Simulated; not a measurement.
# Ir2HoSi2, PBE: a self-consistent calculation at fixed positions

Program: an electronic-structure code (development build), plane waves with its own PAW datasets. The cell is a known structure type with other elements put in, at an estimated volume. It was generated, and needn't be a real material.

## Input

Lengths are in Å, energies in eV and positions fractional. Keys for the starting density, mixing and convergence are left out.

```yaml
crystal:
  lattice:
    - [0.0, 4.018366, 0.0]
    - [4.018366, 0.0, 0.0]
    - [2.009183, 2.009183, -4.860713]
  atoms:
    - { symbol: Ir, position: [0.75, 0.25, 0.5] }
    - { symbol: Ir, position: [0.25, 0.75, 0.5] }
    - { symbol: Ho, position: [0.0, 0.0, 0.0] }
    - { symbol: Si, position: [0.39, 0.39, 0.22] }
    - { symbol: Si, position: [0.61, 0.61, 0.78] }
kpoints:
  mp_grid: { grid: [5, 5, 4], shift: [0.5, 0.5, 0.0] }
magnetization:
  spin_polarized: false
scf:
  occupations: { method: methfessel_paxton, width: 0.0133 }
  lower_state_search: "off"
hamiltonian:
  pseudopotentials: { kind: paw }
  xc: pbe
basis:
  ecutwfc: 420
```

## Result

- Free energy: -36463.4239 eV per cell, -7292.6848 eV per atom (its zero depends on the PAW datasets)
- Energy extrapolated to zero smearing: -36463.4237 eV per cell
- Valence electrons: 63
- k-points at the start of the run: 33
- Spin: not polarised

Electrons near each atom are the smooth valence density's integral over a sphere (radii in Å: Ir 1.40, Ho 1.40, Si 1.40). The spheres may overlap, only waves up to 11 Å⁻¹ are summed, and the values aren't ionic charges.

| Atom | Electrons |
|---|---|
| Ir 1 | 16.27 |
| Ir 2 | 16.27 |
| Ho 3 | 19.05 |
| Si 4 | 4.21 |
| Si 5 | 4.21 |

Long-wave Fourier components of the smooth valence density, as its integral over the cell times exp(-iG·r), in electrons:

| h k l | d, Å | Re | Im |
|---|---|---|---|
| 0 0 1 | 4.861 | -9.18 | 0.00 |
| 0 1 0 | 3.714 | 12.7 | 0.00 |
| 0 1 1 | 3.714 | 12.7 | 0.00 |
| 1 0 0 | 3.714 | 12.7 | 0.00 |
| 1 0 1 | 3.714 | 12.7 | 0.00 |
| 1 1 1 | 2.841 | -3.92 | 0.00 |
| 1 -1 0 | 2.841 | -3.92 | 0.00 |
| 0 1 2 | 2.522 | 12.4 | 0.00 |
| 0 1 -1 | 2.522 | 12.4 | 0.00 |
| 1 0 2 | 2.522 | 12.4 | 0.00 |
| 1 0 -1 | 2.522 | 12.4 | 0.00 |
| 1 1 0 | 2.453 | 27.5 | 0.00 |
| 1 1 2 | 2.453 | 27.5 | 0.00 |
| 1 -1 1 | 2.453 | 27.5 | 0.00 |

This state isn't known to be the ground state.
